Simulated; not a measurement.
# Se2Na4, PBE: a self-consistent calculation at fixed positions

Program: an electronic-structure code (development build), plane waves with its own PAW datasets. The cell is a crystal's, with a point defect. It was generated, and needn't be a real material.

## Input

Lengths are in Å, energies in eV and positions fractional. Keys for the starting density, mixing and convergence are left out.

```yaml
crystal:
  lattice:
    - [-3.40969, 6.805856, 3.403701]
    - [3.400257, -0.003197, 3.400662]
    - [3.402809, 3.402362, -0.005749]
  atoms:
    - { symbol: Se, position: [0.120778, 0.364656, 0.239882] }
    - { symbol: Na, position: [0.625538, 0.882431, 0.249156] }
    - { symbol: Na, position: [0.386267, 0.156515, 0.744403] }
    - { symbol: Na, position: [0.8739, 0.625633, 0.756817] }
    - { symbol: Se, position: [0.999949, 0.013735, 0.99695] }
    - { symbol: Na, position: [0.498764, 0.504598, 0.00824] }
kpoints:
  mp_grid: { grid: [3, 5, 5], shift: [0.0, 0.5, 0.0] }
magnetization:
  spin_polarized: false
scf:
  occupations: { method: cold, width: 0.0853 }
  lower_state_search: "off"
hamiltonian:
  pseudopotentials: { kind: paw }
  xc: pbe
basis:
  ecutwfc: 420
```

## Result

- Free energy: -16883.8801 eV per cell, -2813.9800 eV per atom (its zero depends on the PAW datasets)
- Energy extrapolated to zero smearing: -16883.8809 eV per cell
- Valence electrons: 68
- k-points at the start of the run: 38
- Spin: not polarised

Electrons near each atom are the smooth valence density's integral over a sphere (radii in Å: Se 1.40, Na 1.40). The spheres may overlap, only waves up to 11 Å⁻¹ are summed, and the values aren't ionic charges.

| Atom | Electrons |
|---|---|
| Se 1 | 14.77 |
| Na 2 | 8.34 |
| Na 3 | 8.27 |
| Na 4 | 8.27 |
| Se 5 | 14.85 |
| Na 6 | 8.39 |

Long-wave Fourier components of the smooth valence density, as its integral over the cell times exp(-iG·r), in electrons:

| h k l | d, Å | Re | Im |
|---|---|---|---|
| 1 0 0 | 7.865 | 11.2 | -3.97 |
| 1 0 1 | 4.106 | 2.46 | -4.04 |
| 0 1 0 | 4.105 | 1.31 | -6.48 |
| 0 1 1 | 4.102 | 0.84 | 1.46 |
| 0 0 1 | 3.934 | 20.8 | -5.45 |
| 2 0 0 | 3.933 | 21.3 | -5.20 |
| 1 -1 0 | 3.930 | 21.0 | 6.72 |
| 1 1 1 | 3.925 | 16.2 | 4.02 |
| 1 1 0 | 3.404 | -13.6 | 0.00 |
| 1 -1 -1 | 3.404 | -13.8 | 1.46 |
| 2 0 1 | 3.403 | -13.7 | -0.34 |
| 1 0 -1 | 3.127 | 8.52 | 2.93 |
| 2 -1 0 | 3.124 | 7.49 | 3.24 |
| 2 1 1 | 3.120 | 7.30 | 5.40 |

This state isn't known to be the ground state.
